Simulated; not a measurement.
# O4Ag2Cu2, PBE +U: a self-consistent calculation at fixed positions

Program: an electronic-structure code (development build), plane waves with its own PAW datasets. The cell matches entry 1509289 of the Crystallography Open Database, at 0.970 times its volume per atom.

## Input

Lengths are in Å, energies in eV and positions fractional. Keys for the starting density, mixing and convergence are left out.

```yaml
crystal:
  lattice:
    - [6.01484468, 2.78071231, 0.0]
    - [3.00742234, -1.39035616, 0.0]
    - [1.7953949, 0.0, -5.52992283]
  atoms:
    - { symbol: O, position: [0.07285, 0.1457, 0.301] }
    - { symbol: O, position: [0.57285, 0.1457, 0.301] }
    - { symbol: O, position: [0.42715, 0.8543, 0.699] }
    - { symbol: O, position: [0.92715, 0.8543, 0.699] }
    - { symbol: Ag, position: [0.0, 0.0, 0.0] }
    - { symbol: Ag, position: [0.5, 0.0, 0.0] }
    - { symbol: Cu, position: [0.25, 0.5, 0.5], spin: 1.0 }
    - { symbol: Cu, position: [0.75, 0.5, 0.5], spin: 1.0 }
kpoints:
  mp_grid: { grid: [4, 7, 3], shift: [0.5, 0.0, 0.0] }
magnetization:
  spin_polarized: true
scf:
  occupations: { method: cold, width: 0.0122 }
hamiltonian:
  pseudopotentials: { kind: paw }
  xc: pbe
  hubbard:
    projectors: all-electron-ortho-atomic
    sites: [{ species: Cu, l: d, u_eff: 1.94 }]
basis:
  ecutwfc: 420
```

## Result

- Free energy: -30692.7705 eV per cell, -3836.5963 eV per atom (its zero depends on the PAW datasets)
- Energy extrapolated to zero smearing: -30692.7704 eV per cell
- Valence electrons: 100
- k-points at the start of the run: 42
- Spin: collinear
- Total spin moment of the cell: about 0.1 μB

Electrons near each atom are the smooth valence density's integral over a sphere (radii in Å: O 0.95, Ag 1.40, Cu 1.40). The spheres may overlap, only waves up to 11 Å⁻¹ are summed, and the values aren't ionic charges. The spin moments are the program's own, from other spheres that don't overlap.

| Atom | Electrons | Spin moment, μB |
|---|---|---|
| O 1 | 5.62 | 0.00 |
| O 2 | 5.62 | 0.00 |
| O 3 | 5.62 | 0.00 |
| O 4 | 5.62 | 0.00 |
| Ag 5 | 18.04 | 0.00 |
| Ag 6 | 18.04 | 0.00 |
| Cu 7 | 19.74 | 0.01 |
| Cu 8 | 19.74 | 0.01 |

Long-wave Fourier components of the smooth valence density, as its integral over the cell times exp(-iG·r), in electrons:

| h k l | d, Å | Re | Im |
|---|---|---|---|
| 0 0 1 | 5.530 | -8.27 | 0.00 |
| 2 1 1 | 2.938 | -18.1 | 0.00 |
| 2 1 0 | 2.860 | 48.1 | 0.00 |
| 0 0 2 | 2.765 | 38.1 | 0.00 |
| 0 1 0 | 2.501 | 4.65 | 0.00 |
| 2 0 0 | 2.501 | 4.65 | 0.00 |
| 0 1 1 | 2.404 | 32.6 | 0.00 |
| 2 0 1 | 2.404 | 32.6 | 0.00 |
| 2 1 2 | 2.391 | 58.0 | 0.00 |
| 2 1 -1 | 2.271 | 8.70 | 0.00 |
| 0 1 -1 | 2.171 | 50.3 | 0.00 |
| 2 0 -1 | 2.171 | 50.3 | 0.00 |
| 0 1 2 | 1.994 | -6.02 | 0.00 |
| 2 0 2 | 1.994 | -6.02 | 0.00 |

This state isn't known to be the ground state.
